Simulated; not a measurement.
# Cs2InAgCl6, a composed functional: a self-consistent calculation at fixed positions

Program: an electronic-structure code (development build), plane waves with its own PAW datasets. The cell is a slab in vacuum. It was generated, and needn't be a real material.

## Input

Lengths are in Å, energies in eV and positions fractional. Keys for the starting density, mixing and convergence are left out.

```yaml
crystal:
  lattice:
    - [7.729733, 0.0, 0.0]
    - [3.729944, 6.432748, 0.0]
    - [0.0, 0.0, 21.71547448]
  atoms:
    - { symbol: Cs, position: [0.472721, 0.482967, 0.52721121] }
    - { symbol: Cs, position: [0.779113, 0.79413, 0.39330676] }
    - { symbol: In, position: [0.127863, 0.148685, 0.4649832] }
    - { symbol: Ag, position: [0.829524, 0.825146, 0.60857406] }
    - { symbol: Cl, position: [0.28582, 0.291087, 0.40063335] }
    - { symbol: Cl, position: [0.982573, 0.4516, 0.53358342] }
    - { symbol: Cl, position: [0.968142, 0.996729, 0.53468957] }
    - { symbol: Cl, position: [0.285372, 0.793586, 0.39142594] }
    - { symbol: Cl, position: [0.468078, 0.971145, 0.53648054] }
    - { symbol: Cl, position: [0.800242, 0.300031, 0.39222065] }
kpoints:
  mp_grid: { grid: [3, 3, 1], shift: [0.0, 0.5, 0.0] }
magnetization:
  spin_polarized: false
scf:
  occupations: { method: gaussian, width: 0.1321 }
  lower_state_search: "off"
hamiltonian:
  pseudopotentials: { kind: paw }
  xc: { exchange: pbe, correlation: lyp }
efield:
  axis: 3
  dipole_correction: true
  amplitude: -0.195
basis:
  ecutwfc: 420
```

## Result

- Free energy: -31011.5570 eV per cell, -3101.1557 eV per atom (its zero depends on the PAW datasets)
- Energy extrapolated to zero smearing: -31011.5568 eV per cell
- Valence electrons: 92
- k-points at the start of the run: 5
- Spin: not polarised

Electrons near each atom are the smooth valence density's integral over a sphere (radii in Å: Cs 1.40, In 1.40, Ag 1.40, Cl 1.28). The spheres may overlap, only waves up to 11 Å⁻¹ are summed, and the values aren't ionic charges.

| Atom | Electrons |
|---|---|
| Cs 1 | 6.65 |
| Cs 2 | 6.65 |
| In 3 | 11.31 |
| Ag 4 | 17.74 |
| Cl 5 | 6.19 |
| Cl 6 | 6.21 |
| Cl 7 | 6.20 |
| Cl 8 | 6.12 |
| Cl 9 | 6.16 |
| Cl 10 | 6.14 |

Long-wave Fourier components of the smooth valence density, as its integral over the cell times exp(-iG·r), in electrons:

| h k l | d, Å | Re | Im |
|---|---|---|---|
| 0 0 1 | 21.715 | -79.3 | -3.20 |
| 0 0 2 | 10.858 | 47.5 | 3.46 |
| 0 0 3 | 7.239 | -11.6 | -0.12 |
| 1 0 0 | 6.687 | 15.8 | 6.99 |
| 1 1 0 | 6.564 | -11.4 | 0.80 |
| 0 1 0 | 6.433 | 14.0 | 5.52 |
| 1 0 1 | 6.391 | -24.1 | -0.33 |
| 1 0 -1 | 6.391 | -2.86 | -6.86 |
| 1 1 1 | 6.284 | -2.29 | -3.78 |
| 1 1 -1 | 6.284 | 20.5 | 7.12 |
| 0 1 1 | 6.168 | -22.5 | 1.65 |
| 0 1 -1 | 6.168 | -1.28 | -5.84 |
| 1 0 2 | 5.694 | 24.7 | -9.10 |
| 1 0 -2 | 5.694 | -9.22 | -0.16 |

This state isn't known to be the ground state.
